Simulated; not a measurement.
# F6KNaCs2, a composed functional: a self-consistent calculation at fixed positions

Program: an electronic-structure code (development build), plane waves with its own PAW datasets. The cell is a known structure type with other elements put in, then strained and with its atoms displaced. It was generated, and needn't be a real material.

## Input

Lengths are in Å, energies in eV and positions fractional. Keys for the starting density, mixing and convergence are left out.

```yaml
crystal:
  lattice:
    - [-0.050472, 4.602247, 4.867796]
    - [4.570268, 0.181159, 4.636164]
    - [4.755551, 4.555899, -0.004124]
  atoms:
    - { symbol: F, position: [0.764236, 0.27419, 0.236354] }
    - { symbol: F, position: [0.257249, 0.75687, 0.22866] }
    - { symbol: F, position: [0.202947, 0.802, 0.777475] }
    - { symbol: F, position: [0.735288, 0.20411, 0.800339] }
    - { symbol: F, position: [0.221186, 0.204292, 0.809456] }
    - { symbol: F, position: [0.785049, 0.743138, 0.246779] }
    - { symbol: K, position: [0.503375, 0.472135, 0.507429] }
    - { symbol: Na, position: [0.018049, 0.996169, 0.006384] }
    - { symbol: Cs, position: [0.238626, 0.253268, 0.246382] }
    - { symbol: Cs, position: [0.705177, 0.75898, 0.734579] }
kpoints:
  mp_grid: { grid: [4, 4, 4], shift: [0.5, 0.5, 0.5] }
magnetization:
  spin_polarized: false
scf:
  occupations: { method: fermi_dirac, width: 0.0144 }
  lower_state_search: "off"
hamiltonian:
  pseudopotentials: { kind: paw }
  xc: { exchange: slater, correlation: lyp }
basis:
  ecutwfc: 420
```

## Result

- Free energy: -18522.9324 eV per cell, -1852.2932 eV per atom (its zero depends on the PAW datasets)
- Energy extrapolated to zero smearing: -18522.9151 eV per cell
- Valence electrons: 78
- k-points at the start of the run: 32
- Spin: not polarised

Electrons near each atom are the smooth valence density's integral over a sphere (radii in Å: F 0.96, K 1.40, Na 1.40, Cs 1.40). The spheres may overlap, only waves up to 11 Å⁻¹ are summed, and the values aren't ionic charges.

| Atom | Electrons |
|---|---|
| F 1 | 6.53 |
| F 2 | 6.53 |
| F 3 | 6.51 |
| F 4 | 6.50 |
| F 5 | 6.54 |
| F 6 | 6.49 |
| K 7 | 7.99 |
| Na 8 | 8.99 |
| Cs 9 | 6.62 |
| Cs 10 | 6.63 |

Long-wave Fourier components of the smooth valence density, as its integral over the cell times exp(-iG·r), in electrons:

| h k l | d, Å | Re | Im |
|---|---|---|---|
| 1 0 0 | 5.475 | 3.63 | -0.79 |
| 1 1 1 | 5.410 | 4.01 | -1.63 |
| 0 0 1 | 5.404 | 7.47 | -0.82 |
| 0 1 0 | 5.128 | 5.93 | -0.80 |
| 1 1 0 | 4.745 | 16.5 | -2.86 |
| 0 1 1 | 4.682 | 17.1 | 4.27 |
| 1 0 1 | 4.483 | 16.6 | -4.93 |
| 1 0 -1 | 3.421 | 9.63 | -1.51 |
| 2 1 1 | 3.344 | 7.89 | 0.16 |
| 1 1 2 | 3.290 | 8.03 | 1.47 |
| 1 2 1 | 3.251 | 8.62 | 6.97 |
| 1 -1 0 | 3.189 | 8.19 | -5.15 |
| 0 1 -1 | 3.180 | 9.40 | -7.03 |
| 2 1 0 | 2.917 | -2.73 | -2.97 |

This state isn't known to be the ground state.
